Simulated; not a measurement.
# Br6Ge2, a composed functional: a self-consistent calculation at fixed positions

Program: an electronic-structure code (development build), plane waves with its own PAW datasets. The cell is a known structure type with other elements put in, at an estimated volume, with no exact symmetry. It was generated, and needn't be a real material.

## Input

Lengths are in Å, energies in eV and positions fractional. Keys for the starting density, mixing and convergence are left out.

```yaml
crystal:
  lattice:
    - [-0.01907378, 7.44882053, 0.06903689]
    - [6.4905661, -3.74103284, -0.00789057]
    - [-2.05403963, 3.67192286, -6.17344523]
  atoms:
    - { symbol: Br, position: [0.742759, 0.991807, 0.990875] }
    - { symbol: Br, position: [0.262866, 0.003307, 0.002596] }
    - { symbol: Br, position: [0.300841, 0.166907, 0.555853] }
    - { symbol: Br, position: [0.685293, 0.824528, 0.450112] }
    - { symbol: Br, position: [0.179812, 0.556718, 0.20281] }
    - { symbol: Br, position: [0.813772, 0.441818, 0.807762] }
    - { symbol: Ge, position: [0.342587, 0.910633, 0.225721] }
    - { symbol: Ge, position: [0.663661, 0.085624, 0.766246] }
kpoints:
  mp_grid: { grid: [3, 3, 3], shift: [0.5, 0.0, 0.5] }
magnetization:
  spin_polarized: false
scf:
  occupations: { method: fermi_dirac, width: 0.0201 }
  lower_state_search: "off"
hamiltonian:
  pseudopotentials: { kind: paw }
  xc: { exchange: b88, correlation: pbe }
basis:
  ecutwfc: 420
```

## Result

- Free energy: -25381.9576 eV per cell, -3172.7447 eV per atom (its zero depends on the PAW datasets)
- Energy extrapolated to zero smearing: -25381.9519 eV per cell
- Valence electrons: 70
- k-points at the start of the run: 14
- Spin: not polarised

Electrons near each atom are the smooth valence density's integral over a sphere (radii in Å: Br 1.40, Ge 1.40). The spheres may overlap, only waves up to 11 Å⁻¹ are summed, and the values aren't ionic charges.

| Atom | Electrons |
|---|---|
| Br 1 | 6.12 |
| Br 2 | 6.12 |
| Br 3 | 6.10 |
| Br 4 | 6.14 |
| Br 5 | 6.11 |
| Br 6 | 6.11 |
| Ge 7 | 13.09 |
| Ge 8 | 13.14 |

Long-wave Fourier components of the smooth valence density, as its integral over the cell times exp(-iG·r), in electrons:

| h k l | d, Å | Re | Im |
|---|---|---|---|
| 0 0 1 | 6.199 | 7.38 | 0.39 |
| 0 1 0 | 6.147 | 27.1 | 0.51 |
| 1 0 0 | 6.106 | -13.3 | 0.15 |
| 1 -1 1 | 6.068 | -13.6 | 0.06 |
| 1 -1 0 | 5.371 | -22.4 | 0.67 |
| 0 1 -1 | 5.281 | -13.7 | -0.53 |
| 1 0 1 | 5.275 | -23.7 | 0.16 |
| 0 1 1 | 3.804 | 20.2 | 0.76 |
| 1 0 -1 | 3.786 | 24.4 | -0.28 |
| 1 -2 1 | 3.745 | -9.57 | 0.26 |
| 1 -1 2 | 3.734 | 23.4 | -0.11 |
| 1 1 0 | 3.729 | -9.24 | -0.54 |
| 2 -1 1 | 3.724 | 29.0 | 0.03 |
| 1 -1 -1 | 3.258 | -5.08 | -0.85 |

This state isn't known to be the ground state.
